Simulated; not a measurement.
# Au4Ba2P8, LDA: a self-consistent calculation at fixed positions

Program: an electronic-structure code (development build), plane waves with its own PAW datasets. The cell is strained, with displaced atoms. It was generated, and needn't be a real material.

## Input

Lengths are in Å, energies in eV and positions fractional. Keys for the starting density, mixing and convergence are left out.

```yaml
crystal:
  lattice:
    - [-3.234912, 4.379269, 0.023947]
    - [3.237754, 0.061083, 10.776279]
    - [3.211604, 4.362138, 0.032597]
  atoms:
    - { symbol: Au, position: [0.343881, 0.577591, 0.963506] }
    - { symbol: Au, position: [0.977994, 0.898386, 0.341265] }
    - { symbol: Au, position: [0.72183, 0.416524, 0.048798] }
    - { symbol: Au, position: [0.030562, 0.070696, 0.714021] }
    - { symbol: Ba, position: [0.134072, 0.257517, 0.12392] }
    - { symbol: Ba, position: [0.84978, 0.743706, 0.872817] }
    - { symbol: P, position: [0.163905, 0.600091, 0.368973] }
    - { symbol: P, position: [0.476924, 0.594931, 0.557681] }
    - { symbol: P, position: [0.519304, 0.917425, 0.494248] }
    - { symbol: P, position: [0.377988, 0.89265, 0.17141] }
    - { symbol: P, position: [0.928411, 0.408459, 0.589705] }
    - { symbol: P, position: [0.531479, 0.38489, 0.491787] }
    - { symbol: P, position: [0.490972, 0.103143, 0.531933] }
    - { symbol: P, position: [0.600958, 0.087963, 0.867103] }
kpoints:
  mp_grid: { grid: [4, 2, 4], shift: [0.5, 0.0, 0.0] }
magnetization:
  spin_polarized: false
scf:
  occupations: { method: fermi_dirac, width: 0.0129 }
  lower_state_search: "off"
hamiltonian:
  pseudopotentials: { kind: paw }
  xc: lda
basis:
  ecutwfc: 420
```

## Result

- Free energy: -68831.0578 eV per cell, -4916.5041 eV per atom (its zero depends on the PAW datasets)
- Energy extrapolated to zero smearing: -68831.0578 eV per cell
- Valence electrons: 136
- k-points at the start of the run: 16
- Spin: not polarised

Electrons near each atom are the smooth valence density's integral over a sphere (radii in Å: Au 1.40, Ba 1.40, P 1.39). The spheres may overlap, only waves up to 11 Å⁻¹ are summed, and the values aren't ionic charges.

| Atom | Electrons |
|---|---|
| Au 1 | 18.39 |
| Au 2 | 18.17 |
| Au 3 | 18.05 |
| Au 4 | 18.04 |
| Ba 5 | 7.35 |
| Ba 6 | 7.39 |
| P 7 | 4.96 |
| P 8 | 5.12 |
| P 9 | 4.85 |
| P 10 | 5.11 |
| P 11 | 4.62 |
| P 12 | 4.63 |
| P 13 | 5.02 |
| P 14 | 4.90 |

Long-wave Fourier components of the smooth valence density, as its integral over the cell times exp(-iG·r), in electrons:

| h k l | d, Å | Re | Im |
|---|---|---|---|
| 0 1 0 | 10.771 | -1.21 | 2.15 |
| 0 2 0 | 5.386 | 28.0 | 3.71 |
| 1 0 0 | 5.062 | 13.5 | 0.63 |
| 1 -1 0 | 5.050 | 20.7 | -1.09 |
| 0 1 1 | 5.043 | -23.1 | 0.88 |
| 0 0 1 | 5.021 | 12.4 | 1.51 |
| 1 0 1 | 4.370 | -11.3 | 1.67 |
| 1 1 0 | 4.223 | 33.1 | -2.25 |
| 0 2 1 | 4.218 | 31.7 | 0.33 |
| 1 -2 0 | 4.202 | 24.3 | -9.57 |
| 0 1 -1 | 4.179 | -34.8 | -6.90 |
| 1 1 1 | 4.068 | 14.1 | -6.47 |
| 1 -1 1 | 4.032 | -18.0 | 10.1 |
| 0 3 0 | 3.590 | -0.73 | -0.29 |

This state isn't known to be the ground state.
